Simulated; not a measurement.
# Na3SO4F, r2SCAN: a self-consistent calculation at fixed positions

Program: an electronic-structure code (development build), plane waves with its own PAW datasets. The cell is strained, with displaced atoms. It was generated, and needn't be a real material.

## Input

Lengths are in Å, energies in eV and positions fractional. Keys for the starting density, mixing and convergence are left out.

```yaml
crystal:
  lattice:
    - [4.993445, 0.126912, -0.040868]
    - [-0.030002, 4.852556, 0.110975]
    - [-0.201792, -0.051853, 4.693876]
  atoms:
    - { symbol: Na, position: [0.533677, 0.498265, 0.992966] }
    - { symbol: Na, position: [0.997771, 0.50552, 0.476183] }
    - { symbol: Na, position: [0.474117, 0.017193, 0.498078] }
    - { symbol: S, position: [0.493434, 0.500619, 0.527694] }
    - { symbol: O, position: [0.325291, 0.328085, 0.313359] }
    - { symbol: O, position: [0.666576, 0.667235, 0.332505] }
    - { symbol: O, position: [0.330102, 0.699871, 0.663934] }
    - { symbol: O, position: [0.656401, 0.323723, 0.668114] }
    - { symbol: F, position: [0.987702, 0.00779, 0.998615] }
kpoints:
  mp_grid: { grid: [4, 4, 4], shift: [0.0, 0.5, 0.0] }
magnetization:
  spin_polarized: false
scf:
  occupations: { method: gaussian, width: 0.0254 }
  lower_state_search: "off"
hamiltonian:
  pseudopotentials: { kind: paw }
  xc: r2scan
basis:
  ecutwfc: 500
```

## Result

- Free energy: -8452.5469 eV per cell, -939.1719 eV per atom (its zero depends on the PAW datasets)
- Energy extrapolated to zero smearing: -8452.5469 eV per cell
- Valence electrons: 64
- k-points at the start of the run: 32
- Spin: not polarised

Electrons near each atom are the smooth valence density's integral over a sphere (radii in Å: Na 1.40, S 1.32, O 0.95, F 0.96). The spheres may overlap, only waves up to 11 Å⁻¹ are summed, and the values aren't ionic charges.

| Atom | Electrons |
|---|---|
| Na 1 | 9.66 |
| Na 2 | 9.15 |
| Na 3 | 9.72 |
| S 4 | 11.14 |
| O 5 | 6.01 |
| O 6 | 6.05 |
| O 7 | 6.11 |
| O 8 | 6.32 |
| F 9 | 6.65 |

Long-wave Fourier components of the smooth valence density, as the integral over the cell of the density times exp(-iG·r), in electrons:

| h k l | d, Å | Re | Im |
|---|---|---|---|
| 1 0 0 | 4.988 | -15.8 | 0.45 |
| 0 1 0 | 4.853 | -14.4 | -0.69 |
| 0 0 1 | 4.692 | -15.0 | -0.70 |
| 1 1 0 | 3.513 | 6.17 | -1.88 |
| 1 0 -1 | 3.509 | 6.95 | 4.76 |
| 1 -1 0 | 3.444 | 5.99 | -3.43 |
| 0 1 1 | 3.395 | 5.21 | 0.78 |
| 0 1 -1 | 3.351 | 5.98 | -1.83 |
| 1 0 1 | 3.333 | 6.11 | 1.01 |
| 1 1 -1 | 2.849 | 20.3 | -13.9 |
| 1 -1 -1 | 2.838 | 20.5 | 12.0 |
| 1 1 1 | 2.776 | 20.7 | 12.9 |
| 1 -1 1 | 2.719 | 21.5 | -8.86 |
| 2 0 0 | 2.494 | 16.2 | -0.10 |

This state isn't known to be the ground state.
